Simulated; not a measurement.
# La2Al8Co2, PBE: a self-consistent calculation at fixed positions

Program: an electronic-structure code (development build), plane waves with its own PAW datasets. The cell is strained, with displaced atoms. It was generated, and needn't be a real material.

## Input

Lengths are in Å, energies in eV and positions fractional. Keys for the starting density, mixing and convergence are left out.

```yaml
crystal:
  lattice:
    - [7.9485, 0.0225, 0.126099]
    - [0.011927, 4.197793, -0.015373]
    - [0.114997, -0.026449, 7.044608]
  atoms:
    - { symbol: La, position: [0.236803, 0.987762, 0.388299] }
    - { symbol: La, position: [0.745628, 0.981374, 0.612537] }
    - { symbol: Al, position: [0.001856, 0.999199, 0.009183] }
    - { symbol: Al, position: [0.512497, 0.999752, 0.995377] }
    - { symbol: Al, position: [0.258437, 0.501556, 0.009306] }
    - { symbol: Al, position: [0.761544, 0.523001, 0.980339] }
    - { symbol: Co, position: [0.258707, 0.979508, 0.811248] }
    - { symbol: Co, position: [0.746209, 0.019755, 0.189484] }
    - { symbol: Al, position: [0.061702, 0.486248, 0.714257] }
    - { symbol: Al, position: [0.441068, 0.481589, 0.717388] }
    - { symbol: Al, position: [0.572333, 0.490514, 0.301727] }
    - { symbol: Al, position: [0.930384, 0.493564, 0.298697] }
kpoints:
  mp_grid: { grid: [3, 4, 3], shift: [0.0, 0.5, 0.5] }
magnetization:
  spin_polarized: false
scf:
  occupations: { method: fermi_dirac }
  lower_state_search: "off"
hamiltonian:
  pseudopotentials: { kind: paw }
  xc: pbe
basis:
  ecutwfc: 420
```

## Result

- Free energy: -27057.7971 eV per cell, -2254.8164 eV per atom (its zero depends on the PAW datasets)
- Energy extrapolated to zero smearing: -27057.7216 eV per cell
- Valence electrons: 80
- k-points at the start of the run: 18
- Spin: not polarised

Electrons near each atom are the smooth valence density's integral over a sphere (radii in Å: La 1.40, Al 1.40, Co 1.39). The spheres may overlap, only waves up to 11 Å⁻¹ are summed, and the values aren't ionic charges.

| Atom | Electrons |
|---|---|
| La 1 | 8.21 |
| La 2 | 8.24 |
| Al 3 | 2.19 |
| Al 4 | 2.20 |
| Al 5 | 2.22 |
| Al 6 | 2.20 |
| Co 7 | 16.85 |
| Co 8 | 16.92 |
| Al 9 | 2.02 |
| Al 10 | 2.11 |
| Al 11 | 2.04 |
| Al 12 | 2.06 |

Long-wave Fourier components of the smooth valence density, as the integral over the cell of the density times exp(-iG·r), in electrons:

| h k l | d, Å | Re | Im |
|---|---|---|---|
| 1 0 0 | 7.945 | -0.72 | 0.51 |
| 0 0 1 | 7.042 | 5.05 | 0.21 |
| 1 0 1 | 5.356 | 20.4 | -1.34 |
| 1 0 -1 | 5.188 | -21.8 | 1.01 |
| 0 1 0 | 4.198 | 36.0 | 1.11 |
| 2 0 0 | 3.973 | -37.1 | -0.42 |
| 1 1 0 | 3.720 | 2.33 | 0.02 |
| 1 -1 0 | 3.703 | -3.96 | -0.03 |
| 0 1 -1 | 3.618 | 6.56 | -0.36 |
| 0 1 1 | 3.594 | -0.03 | -0.67 |
| 0 0 2 | 3.521 | -17.7 | 0.46 |
| 2 0 1 | 3.509 | -5.49 | 1.43 |
| 2 0 -1 | 3.413 | -0.93 | 1.11 |
| 1 -1 1 | 3.307 | 15.5 | 0.03 |

This state isn't known to be the ground state. Spin polarisation was switched off, and a magnetic state may lie much lower.
